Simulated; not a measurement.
# Bi4S4TbSi2Os2, a composed functional: a self-consistent calculation at fixed positions

Program: an electronic-structure code (development build), plane waves with its own PAW datasets. The cell is a stack of two films. It was generated, and needn't be a real material.

## Input

Lengths are in Å, energies in eV and positions fractional. Keys for the starting density, mixing and convergence are left out.

```yaml
crystal:
  lattice:
    - [4.555632, -0.022797, 0.035859]
    - [2.250444, 5.487076, 0.089031]
    - [0.119787, 0.19782, 14.796658]
  atoms:
    - { symbol: Bi, position: [0.911482, 0.156199, 0.271421] }
    - { symbol: Bi, position: [0.553491, 0.867839, 0.657203] }
    - { symbol: Bi, position: [0.618575, 0.729088, 0.106082] }
    - { symbol: Bi, position: [0.272346, 0.428553, 0.489971] }
    - { symbol: S, position: [0.206024, 0.561248, 0.252033] }
    - { symbol: S, position: [0.852522, 0.243795, 0.631177] }
    - { symbol: S, position: [0.304018, 0.367807, 0.131561] }
    - { symbol: S, position: [0.949368, 0.036179, 0.516044] }
    - { symbol: Tb, position: [0.837445, 0.475367, 0.923809] }
    - { symbol: Si, position: [0.35682, 0.432231, 0.785211] }
    - { symbol: Si, position: [0.15375, 0.838892, 0.830776] }
    - { symbol: Os, position: [0.124608, 0.899182, 0.982661] }
    - { symbol: Os, position: [0.547187, 0.042072, 0.862243] }
kpoints:
  mp_grid: { grid: [4, 4, 2], shift: [0.0, 0.5, 0.5] }
magnetization:
  spin_polarized: false
scf:
  occupations: { method: fermi_dirac, width: 0.0147 }
  lower_state_search: standard
hamiltonian:
  pseudopotentials: { kind: paw }
  xc: { exchange: r2scan, correlation: pbesol }
basis:
  ecutwfc: 500
```

## Result

- Free energy: -87395.3848 eV per cell, -6722.7219 eV per atom (its zero depends on the PAW datasets)
- Energy extrapolated to zero smearing: -87395.3787 eV per cell
- Valence electrons: 143
- k-points at the start of the run: 16
- Spin: not polarised

Electrons near each atom are the smooth valence density's integral over a sphere (radii in Å: Bi 1.40, S 1.32, Tb 1.40, Si 1.40, Os 1.40). The spheres may overlap, only waves up to 11 Å⁻¹ are summed, and the values aren't ionic charges.

| Atom | Electrons |
|---|---|
| Bi 1 | 12.53 |
| Bi 2 | 12.57 |
| Bi 3 | 12.78 |
| Bi 4 | 12.55 |
| S 5 | 5.28 |
| S 6 | 5.33 |
| S 7 | 5.28 |
| S 8 | 5.32 |
| Tb 9 | 16.68 |
| Si 10 | 3.30 |
| Si 11 | 3.66 |
| Os 12 | 14.71 |
| Os 13 | 14.67 |

Long-wave Fourier components of the smooth valence density, as its integral over the cell times exp(-iG·r), in electrons:

| h k l | d, Å | Re | Im |
|---|---|---|---|
| 0 0 1 | 14.791 | 25.9 | 11.7 |
| 0 0 2 | 7.396 | 14.4 | 4.46 |
| 0 1 0 | 5.497 | 6.76 | 1.40 |
| 0 1 1 | 5.198 | -2.35 | 28.3 |
| 0 1 -1 | 5.109 | 7.98 | 5.31 |
| 0 0 3 | 4.931 | -5.15 | 29.5 |
| 0 1 2 | 4.469 | 5.65 | 6.65 |
| 0 1 -2 | 4.357 | -25.2 | 8.68 |
| 1 0 0 | 4.223 | -0.04 | 6.49 |
| 1 1 0 | 4.193 | -4.43 | -8.91 |
| 1 0 1 | 4.066 | -5.30 | -3.55 |
| 1 1 1 | 4.061 | -1.11 | -34.0 |
| 1 0 -1 | 4.056 | 7.97 | 25.0 |
| 1 1 -1 | 4.008 | -6.00 | -2.56 |

This state isn't known to be the ground state.
